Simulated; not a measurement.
# Zn2GaCuS6Sn2Ni3, r2SCAN: a self-consistent calculation at fixed positions

Program: an electronic-structure code (development build), plane waves with its own PAW datasets. The cell is a stack of two films. It was generated, and needn't be a real material.

## Input

Lengths are in Å, energies in eV and positions fractional. Keys for the starting density, mixing and convergence are left out.

```yaml
crystal:
  lattice:
    - [5.434666, -0.076349, -0.085067]
    - [2.616, 5.249122, -0.132479]
    - [-0.160672, -0.172647, 10.132806]
  atoms:
    - { symbol: Zn, position: [0.894264, 0.561043, 0.093964] }
    - { symbol: Zn, position: [0.289189, 0.781396, 0.358114] }
    - { symbol: Ga, position: [0.578424, 0.18196, 0.222352] }
    - { symbol: Cu, position: [0.982, 0.378391, 0.488888] }
    - { symbol: S, position: [0.276739, 0.260752, 0.036691] }
    - { symbol: S, position: [0.390876, 0.057843, 0.425646] }
    - { symbol: S, position: [0.665354, 0.46259, 0.295703] }
    - { symbol: S, position: [0.987986, 0.865188, 0.164122] }
    - { symbol: Sn, position: [0.268657, 0.040924, 0.791307] }
    - { symbol: S, position: [0.892173, 0.661856, 0.681466] }
    - { symbol: S, position: [0.628845, 0.417631, 0.89321] }
    - { symbol: Ni, position: [0.270791, 0.539383, 0.798771] }
    - { symbol: Ni, position: [0.10128, 0.872159, 0.600126] }
    - { symbol: Ni, position: [0.767367, 0.042527, 0.785173] }
    - { symbol: Sn, position: [0.595733, 0.375229, 0.593729] }
kpoints:
  mp_grid: { grid: [4, 4, 2], shift: [0.0, 0.0, 0.0] }
magnetization:
  spin_polarized: false
scf:
  occupations: { method: fermi_dirac }
  lower_state_search: "off"
hamiltonian:
  pseudopotentials: { kind: paw }
  xc: r2scan
basis:
  ecutwfc: 500
```

## Result

- Free energy: -52122.9331 eV per cell, -3474.8622 eV per atom (its zero depends on the PAW datasets)
- Energy extrapolated to zero smearing: -52122.8539 eV per cell
- Valence electrons: 174
- k-points at the start of the run: 20
- Spin: not polarised

Electrons near each atom are the smooth valence density's integral over a sphere (radii in Å: Zn 1.40, Ga 1.40, Cu 1.40, S 1.32, Sn 1.40, Ni 1.38). The spheres may overlap, only waves up to 11 Å⁻¹ are summed, and the values aren't ionic charges.

| Atom | Electrons |
|---|---|
| Zn 1 | 11.48 |
| Zn 2 | 11.79 |
| Ga 3 | 12.43 |
| Cu 4 | 18.60 |
| S 5 | 5.42 |
| S 6 | 5.54 |
| S 7 | 5.70 |
| S 8 | 5.45 |
| Sn 9 | 12.14 |
| S 10 | 5.54 |
| S 11 | 5.55 |
| Ni 12 | 18.06 |
| Ni 13 | 17.67 |
| Ni 14 | 17.79 |
| Sn 15 | 12.21 |

Long-wave Fourier components of the smooth valence density, as its integral over the cell times exp(-iG·r), in electrons:

| h k l | d, Å | Re | Im |
|---|---|---|---|
| 0 0 1 | 10.124 | -22.7 | 29.8 |
| 0 1 0 | 5.283 | -5.00 | -9.74 |
| 0 0 2 | 5.062 | -21.1 | -3.84 |
| 1 0 0 | 4.898 | 13.4 | -7.78 |
| 1 1 0 | 4.764 | 21.0 | 15.0 |
| 0 1 -1 | 4.752 | 1.50 | -8.78 |
| 0 1 1 | 4.618 | -2.54 | 7.44 |
| 1 0 -1 | 4.432 | -22.5 | -0.41 |
| 1 0 1 | 4.386 | -2.04 | 15.3 |
| 1 1 -1 | 4.386 | 0.35 | 2.07 |
| 1 1 1 | 4.239 | -34.2 | 36.6 |
| 0 1 -2 | 3.720 | -27.0 | -9.07 |
| 0 1 2 | 3.593 | -19.6 | -3.42 |
| 1 1 -2 | 3.548 | -26.5 | -35.8 |

This state isn't known to be the ground state.
